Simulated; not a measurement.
# Co2Re2O2, PBE with spin-orbit coupling: a self-consistent calculation at fixed positions

Program: an electronic-structure code (development build), plane waves with its own PAW datasets. The cell is a known structure type with other elements put in, at an estimated volume. It was generated, and needn't be a real material.

## Input

Lengths are in Å, energies in eV and positions fractional. Keys for the starting density, mixing and convergence are left out.

```yaml
crystal:
  lattice:
    - [3.31374253, 0.0, 0.0]
    - [0.0, 2.89295057, 0.0]
    - [0.0, 0.0, 6.93431392]
  atoms:
    - { symbol: Co, position: [0.0, 0.5, 0.1148], spin: 3, spin_axis: [0.0, 0.0, 1.0] }
    - { symbol: Co, position: [0.5, 0.0, 0.8852], spin: 3, spin_axis: [0.0, 0.0, 1.0] }
    - { symbol: Re, position: [0.0, 0.0, 0.3279], spin: 2, spin_axis: [0.0, 0.0, 1.0] }
    - { symbol: Re, position: [0.5, 0.5, 0.6721], spin: 2, spin_axis: [0.0, 0.0, 1.0] }
    - { symbol: O, position: [0.0, 0.0, 0.9542] }
    - { symbol: O, position: [0.5, 0.5, 0.0458] }
kpoints:
  mp_grid: { grid: [5, 6, 3], shift: [0.5, 0.5, 0.0] }
magnetization:
  noncollinear: true
  spin_orbit: true
scf:
  occupations: { method: gaussian, width: 0.209 }
hamiltonian:
  pseudopotentials: { kind: paw_fr }
  xc: pbe
basis:
  ecutwfc: 420
```

## Result

- Free energy: -33164.1457 eV per cell, -5527.3576 eV per atom (its zero depends on the PAW datasets)
- Energy extrapolated to zero smearing: -33164.0777 eV per cell
- Valence electrons: 76
- k-points at the start of the run: 18
- Spin: spinor wavefunctions, with every site's spin moment under 0.01 μB

Electrons near each atom are the smooth valence density's integral over a sphere (radii in Å: Co 1.39, Re 1.40, O 0.95). The spheres may overlap, only waves up to 11 Å⁻¹ are summed, and the values aren't ionic charges.

| Atom | Electrons |
|---|---|
| Co 1 | 20.13 |
| Co 2 | 20.13 |
| Re 3 | 13.95 |
| Re 4 | 13.95 |
| O 5 | 6.05 |
| O 6 | 6.05 |

Long-wave Fourier components of the smooth valence density, as its integral over the cell times exp(-iG·r), in electrons:

| h k l | d, Å | Re | Im |
|---|---|---|---|
| 0 0 1 | 6.934 | 22.2 | 0.00 |
| 0 0 2 | 3.467 | 0.67 | 0.00 |
| 1 0 1 | 2.990 | 0.00 | -28.6 |
| 1 0 -1 | 2.990 | 0.00 | 28.6 |
| 0 1 1 | 2.670 | 0.00 | 5.39 |
| 0 1 -1 | 2.670 | 0.00 | -5.39 |
| 1 0 2 | 2.396 | 0.00 | -7.80 |
| 1 0 -2 | 2.396 | 0.00 | 7.80 |
| 0 0 3 | 2.311 | 4.07 | 0.00 |
| 0 1 2 | 2.221 | 0.00 | 33.4 |
| 0 1 -2 | 2.221 | 0.00 | -33.4 |
| 1 1 0 | 2.179 | -3.21 | 0.00 |
| 1 -1 0 | 2.179 | -3.21 | 0.00 |
| 1 1 1 | 2.079 | -13.3 | 0.00 |

This state isn't known to be the ground state.
